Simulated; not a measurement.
# Rb2Al2F8, r2SCAN: a self-consistent calculation at fixed positions

Program: an electronic-structure code (development build), plane waves with its own PAW datasets. The cell is strained, with displaced atoms. It was generated, and needn't be a real material.

## Input

Lengths are in Å, energies in eV and positions fractional. Keys for the starting density, mixing and convergence are left out.

```yaml
crystal:
  lattice:
    - [5.041432, -0.175618, 0.007219]
    - [-0.175618, 5.305557, -0.015205]
    - [0.00884, -0.01862, 6.271655]
  atoms:
    - { symbol: Rb, position: [0.978957, 0.50439, 0.505157] }
    - { symbol: Rb, position: [0.519689, 0.000344, 0.525247] }
    - { symbol: Al, position: [0.001995, 0.015221, 0.01128] }
    - { symbol: Al, position: [0.523594, 0.514059, 0.987906] }
    - { symbol: F, position: [0.260964, 0.195839, 0.003458] }
    - { symbol: F, position: [0.777815, 0.311244, 0.98678] }
    - { symbol: F, position: [0.717051, 0.790774, 0.975531] }
    - { symbol: F, position: [0.239677, 0.705061, 0.000338] }
    - { symbol: F, position: [0.007055, 0.982782, 0.290479] }
    - { symbol: F, position: [0.465661, 0.51876, 0.748322] }
    - { symbol: F, position: [0.010052, 0.99114, 0.718472] }
    - { symbol: F, position: [0.501923, 0.50945, 0.254075] }
kpoints:
  mp_grid: { grid: [4, 4, 3], shift: [0.5, 0.5, 0.0] }
magnetization:
  spin_polarized: false
scf:
  occupations: { method: fermi_dirac, width: 0.0206 }
  lower_state_search: "off"
hamiltonian:
  pseudopotentials: { kind: paw }
  xc: r2scan
total_charge: -2
basis:
  ecutwfc: 500
```

## Result

- Free energy: -14111.9387 eV per cell, -1175.9949 eV per atom (its zero depends on the PAW datasets)
- Energy extrapolated to zero smearing: -14111.9343 eV per cell
- Valence electrons: 82
- k-points at the start of the run: 24
- Spin: not polarised

Electrons near each atom are the smooth valence density's integral over a sphere (radii in Å: Rb 1.40, Al 1.40, F 0.96). The spheres may overlap, only waves up to 11 Å⁻¹ are summed, and the values aren't ionic charges.

| Atom | Electrons |
|---|---|
| Rb 1 | 7.58 |
| Rb 2 | 7.59 |
| Al 3 | 5.08 |
| Al 4 | 6.76 |
| F 5 | 6.92 |
| F 6 | 6.86 |
| F 7 | 6.91 |
| F 8 | 6.85 |
| F 9 | 6.82 |
| F 10 | 6.93 |
| F 11 | 6.82 |
| F 12 | 6.86 |

Long-wave Fourier components of the smooth valence density, as its integral over the cell times exp(-iG·r), in electrons:

| h k l | d, Å | Re | Im |
|---|---|---|---|
| 0 0 1 | 6.272 | 12.7 | 2.79 |
| 0 1 0 | 5.296 | -0.42 | 2.75 |
| 1 0 0 | 5.033 | -0.12 | -0.38 |
| 0 1 -1 | 4.058 | -2.30 | -0.75 |
| 0 1 1 | 4.035 | -3.56 | 0.63 |
| 1 0 1 | 3.930 | -2.99 | -2.11 |
| 1 0 -1 | 3.920 | -2.61 | -0.77 |
| 1 -1 0 | 3.779 | 14.0 | 0.81 |
| 1 1 0 | 3.531 | 14.3 | -2.09 |
| 1 -1 1 | 3.245 | 4.30 | 0.01 |
| 1 -1 -1 | 3.228 | 8.53 | 1.64 |
| 0 0 2 | 3.136 | 10.1 | 1.43 |
| 1 1 -1 | 3.079 | 6.08 | -1.57 |
| 1 1 1 | 3.074 | 5.18 | -3.69 |

This state isn't known to be the ground state.
